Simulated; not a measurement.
# Be2B, r2SCAN: a self-consistent calculation at fixed positions

Program: an electronic-structure code (development build), plane waves with its own PAW datasets. The cell matches entry 9009052 of the Crystallography Open Database, at 1.026 times its volume per atom.

## Input

Lengths are in Å, energies in eV and positions fractional. Keys for the starting density, mixing and convergence are left out.

```yaml
crystal:
  lattice:
    - [0.0, 2.354794, 2.354794]
    - [2.354794, 0.0, 2.354794]
    - [2.354794, 2.354794, 0.0]
  atoms:
    - { symbol: Be, position: [0.25, 0.25, 0.25] }
    - { symbol: Be, position: [0.75, 0.75, 0.75] }
    - { symbol: B, position: [0.0, 0.0, 0.0] }
kpoints:
  mp_grid: { grid: [7, 7, 7], shift: [0.0, 0.0, 0.0] }
magnetization:
  spin_polarized: false
scf:
  occupations: { method: fermi_dirac, width: 0.0765 }
  lower_state_search: "off"
hamiltonian:
  pseudopotentials: { kind: paw }
  xc: r2scan
basis:
  ecutwfc: 500
```

## Result

- Free energy: -342.9817 eV per cell, -114.3272 eV per atom (its zero depends on the PAW datasets)
- Energy extrapolated to zero smearing: -342.9690 eV per cell
- Valence electrons: 7
- k-points at the start of the run: 20
- Spin: not polarised

Electrons near each atom are the smooth valence density's integral over a sphere (radii in Å: Be 1.31, B 1.15). The spheres may overlap, only waves up to 11 Å⁻¹ are summed, and the values aren't ionic charges.

| Atom | Electrons |
|---|---|
| Be 1 | 2.34 |
| Be 2 | 2.34 |
| B 3 | 2.98 |

Long-wave Fourier components of the smooth valence density, as its integral over the cell times exp(-iG·r), in electrons:

| h k l | d, Å | Re | Im |
|---|---|---|---|
| 0 0 1 | 2.719 | 1.21 | 0.00 |
| 0 1 0 | 2.719 | 1.21 | 0.00 |
| 1 0 0 | 2.719 | 1.21 | 0.00 |
| 1 1 1 | 2.719 | 1.21 | 0.00 |
| 0 1 1 | 2.355 | 0.40 | 0.00 |
| 1 0 1 | 2.355 | 0.40 | 0.00 |
| 1 1 0 | 2.355 | 0.40 | 0.00 |
| 0 1 -1 | 1.665 | 0.03 | 0.00 |
| 1 0 -1 | 1.665 | 0.03 | 0.00 |
| 1 1 2 | 1.665 | 0.03 | 0.00 |
| 1 -1 0 | 1.665 | 0.03 | 0.00 |
| 1 2 1 | 1.665 | 0.03 | 0.00 |
| 2 1 1 | 1.665 | 0.03 | 0.00 |
| 0 1 2 | 1.420 | -0.05 | 0.00 |

This state isn't known to be the ground state.
